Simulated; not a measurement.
# Ag2Ho2, r2SCAN +U: a self-consistent calculation at fixed positions

Program: an electronic-structure code (development build), plane waves with its own PAW datasets. The cell matches entry 1509377 of the Crystallography Open Database, at 1.043 times its volume per atom.

## Input

Lengths are in Å, energies in eV and positions fractional. Keys for the starting density, mixing and convergence are left out.

```yaml
crystal:
  lattice:
    - [3.65058604, 0.0, 0.0]
    - [0.0, 3.65058604, 0.0]
    - [0.0, 0.0, 7.30117208]
  atoms:
    - { symbol: Ag, position: [0.0, 0.0, 0.0], spin: 0.0 }
    - { symbol: Ag, position: [0.0, 0.0, 0.5], spin: 0.0 }
    - { symbol: Ho, position: [0.5, 0.5, 0.25], spin: 4.0 }
    - { symbol: Ho, position: [0.5, 0.5, 0.75], spin: -4.0 }
kpoints:
  mp_grid: { grid: [5, 5, 3], shift: [0.5, 0.5, 0.0] }
magnetization:
  spin_polarized: true
scf:
  occupations: { method: gaussian, width: 0.1938 }
hamiltonian:
  pseudopotentials: { kind: paw }
  xc: r2scan
  hubbard:
    projectors: all-electron-ortho-atomic
    sites: [{ species: Ho, l: f, u_eff: 4.35 }]
basis:
  ecutwfc: 500
```

## Result

- Free energy: -37872.6706 eV per cell, -9468.1676 eV per atom (its zero depends on the PAW datasets)
- Energy extrapolated to zero smearing: -37872.6423 eV per cell
- Valence electrons: 80
- k-points at the start of the run: 38 (the crystal's symmetry wasn't imposed)
- Spin: collinear
- Total spin moment of the cell: about 0.0 μB

Electrons near each atom are the smooth valence density's integral over a sphere (radii in Å: Ag 1.40, Ho 1.40). The spheres may overlap, only waves up to 11 Å⁻¹ are summed, and the values aren't ionic charges. The spin moments are the program's own, from other spheres that don't overlap.

| Atom | Electrons | Spin moment, μB |
|---|---|---|
| Ag 1 | 18.16 | 0.00 |
| Ag 2 | 18.16 | 0.00 |
| Ho 3 | 18.64 | 4.11 |
| Ho 4 | 18.64 | -4.11 |

Long-wave Fourier components of the smooth valence density, as its integral over the cell times exp(-iG·r), in electrons:

| h k l | d, Å | Re | Im |
|---|---|---|---|
| 0 0 2 | 3.651 | -1.39 | 0.00 |
| 0 1 0 | 3.651 | -1.38 | 0.00 |
| 1 0 0 | 3.651 | -1.38 | 0.00 |
| 0 1 2 | 2.581 | 46.0 | 0.00 |
| 0 1 -2 | 2.581 | 46.0 | 0.00 |
| 1 0 2 | 2.581 | 46.0 | 0.00 |
| 1 0 -2 | 2.581 | 46.0 | 0.00 |
| 1 1 0 | 2.581 | 46.0 | 0.00 |
| 1 -1 0 | 2.581 | 46.0 | 0.00 |
| 1 1 2 | 2.108 | -2.10 | 0.00 |
| 1 1 -2 | 2.108 | -2.10 | 0.00 |
| 1 -1 2 | 2.108 | -2.11 | 0.00 |
| 1 -1 -2 | 2.108 | -2.10 | 0.00 |
| 0 0 4 | 1.825 | 30.9 | 0.00 |

This state isn't known to be the ground state. An open f shell has many self-consistent states, and a run often ends in a higher one.
